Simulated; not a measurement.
# Ce4Se3O4, PBE: a self-consistent calculation at fixed positions

Program: an electronic-structure code (development build), plane waves with its own PAW datasets. The cell is strained, with displaced atoms. It was generated, and needn't be a real material.

## Input

Lengths are in Å, energies in eV and positions fractional. Keys for the starting density, mixing and convergence are left out.

```yaml
crystal:
  lattice:
    - [-8.610187, -0.008101, -0.000993]
    - [-0.003852, -4.105191, -0.000633]
    - [0.002682, 2.053609, 6.617162]
  atoms:
    - { symbol: Ce, position: [0.001705, 0.995217, 0.002804] }
    - { symbol: Ce, position: [0.493824, 0.024538, 0.042308] }
    - { symbol: Ce, position: [0.765427, 0.672805, 0.365426] }
    - { symbol: Ce, position: [0.239255, 0.690223, 0.368919] }
    - { symbol: Se, position: [0.650099, 0.366592, 0.715226] }
    - { symbol: Se, position: [0.362784, 0.347107, 0.713202] }
    - { symbol: Se, position: [0.989175, 0.314385, 0.620048] }
    - { symbol: O, position: [0.753523, 0.078345, 0.168638] }
    - { symbol: O, position: [0.244673, 0.099481, 0.175049] }
    - { symbol: O, position: [9.0e-06, 0.576042, 0.177305] }
    - { symbol: O, position: [0.507681, 0.6256, 0.231435] }
kpoints:
  mp_grid: { grid: [2, 5, 3], shift: [0.5, 0.0, 0.5] }
magnetization:
  spin_polarized: false
scf:
  occupations: { method: fermi_dirac }
  lower_state_search: "off"
hamiltonian:
  pseudopotentials: { kind: paw }
  xc: pbe
basis:
  ecutwfc: 420
```

## Result

- Free energy: -44999.0005 eV per cell, -4090.8182 eV per atom (its zero depends on the PAW datasets)
- Energy extrapolated to zero smearing: -44998.4374 eV per cell
- Valence electrons: 120
- k-points at the start of the run: 15
- Spin: not polarised

Electrons near each atom are the smooth valence density's integral over a sphere (radii in Å: Ce 1.40, Se 1.40, O 0.95). The spheres may overlap, only waves up to 11 Å⁻¹ are summed, and the values aren't ionic charges.

| Atom | Electrons |
|---|---|
| Ce 1 | 9.33 |
| Ce 2 | 9.37 |
| Ce 3 | 9.33 |
| Ce 4 | 9.30 |
| Se 5 | 14.99 |
| Se 6 | 15.02 |
| Se 7 | 14.99 |
| O 8 | 5.66 |
| O 9 | 5.68 |
| O 10 | 5.69 |
| O 11 | 5.65 |

Long-wave Fourier components of the smooth valence density, as its integral over the cell times exp(-iG·r), in electrons:

| h k l | d, Å | Re | Im |
|---|---|---|---|
| 1 0 0 | 8.610 | -1.58 | 1.56 |
| 0 0 1 | 6.617 | -2.73 | 0.89 |
| 1 0 -1 | 5.247 | -3.89 | 5.26 |
| 1 0 1 | 5.246 | -6.19 | -6.72 |
| 2 0 0 | 4.305 | 7.11 | 2.47 |
| 0 1 -1 | 3.921 | -11.4 | 19.4 |
| 0 1 0 | 3.921 | -12.5 | -19.6 |
| 2 0 -1 | 3.609 | 12.0 | -10.7 |
| 2 0 1 | 3.608 | 8.51 | 7.76 |
| 1 1 -1 | 3.571 | 3.08 | -1.31 |
| 1 1 0 | 3.570 | 3.42 | -1.15 |
| 1 -1 1 | 3.566 | 6.91 | 1.20 |
| 1 -1 0 | 3.566 | 3.40 | -3.39 |
| 0 0 2 | 3.308 | -24.0 | -26.8 |

This state isn't known to be the ground state.
